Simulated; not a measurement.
# Ni2Si2, a composed functional: a self-consistent calculation at fixed positions

Program: an electronic-structure code (development build), plane waves with its own PAW datasets. The cell is a crystal's, with a point defect. It was generated, and needn't be a real material.

## Input

Lengths are in Å, energies in eV and positions fractional. Keys for the starting density, mixing and convergence are left out.

```yaml
crystal:
  lattice:
    - [-0.075603, 3.784272, 0.075783]
    - [4.026187, -0.075603, 0.01804]
    - [1.95347, 1.762666, -4.621564]
  atoms:
    - { symbol: Ni, position: [0.744373, 0.251062, 0.501391] }
    - { symbol: Ni, position: [0.251944, 0.735188, 0.495066] }
    - { symbol: Si, position: [0.398275, 0.411305, 0.207502] }
    - { symbol: Si, position: [0.607318, 0.611125, 0.778154] }
kpoints:
  mp_grid: { grid: [5, 5, 4], shift: [0.5, 0.0, 0.0] }
magnetization:
  spin_polarized: false
scf:
  occupations: { method: fermi_dirac, width: 0.0105 }
  lower_state_search: "off"
hamiltonian:
  pseudopotentials: { kind: paw }
  xc:
    exchange: { pbe: { weight: 1.0, kappa: 0.815, mu: 0.2348 } }
    correlation: pbe
basis:
  ecutwfc: 420
```

## Result

- Free energy: -12967.6131 eV per cell, -3241.9033 eV per atom (its zero depends on the PAW datasets)
- Energy extrapolated to zero smearing: -12967.6123 eV per cell
- Valence electrons: 44
- k-points at the start of the run: 51
- Spin: not polarised

Electrons near each atom are the smooth valence density's integral over a sphere (radii in Å: Ni 1.38, Si 1.40). The spheres may overlap, only waves up to 11 Å⁻¹ are summed, and the values aren't ionic charges.

| Atom | Electrons |
|---|---|
| Ni 1 | 17.73 |
| Ni 2 | 17.75 |
| Si 3 | 3.73 |
| Si 4 | 3.76 |

Long-wave Fourier components of the smooth valence density, as its integral over the cell times exp(-iG·r), in electrons:

| h k l | d, Å | Re | Im |
|---|---|---|---|
| 0 0 1 | 4.665 | -30.6 | -0.30 |
| 0 1 0 | 3.709 | -4.25 | 0.13 |
| 0 1 1 | 3.681 | -0.45 | 0.17 |
| 1 0 0 | 3.553 | -3.19 | 0.04 |
| 1 0 1 | 3.456 | -2.12 | -0.06 |
| 1 -1 0 | 2.810 | -24.4 | 0.94 |
| 1 1 1 | 2.703 | -24.1 | -1.78 |
| 0 1 -1 | 2.473 | 1.17 | -0.03 |
| 1 0 -1 | 2.450 | 1.39 | -0.02 |
| 0 1 2 | 2.449 | -1.71 | -0.16 |
| 1 -1 -1 | 2.432 | 24.2 | -1.04 |
| 1 -1 1 | 2.384 | 24.0 | -0.47 |
| 1 1 0 | 2.376 | 24.0 | 1.28 |
| 1 0 2 | 2.356 | 0.65 | 0.03 |

This state isn't known to be the ground state.
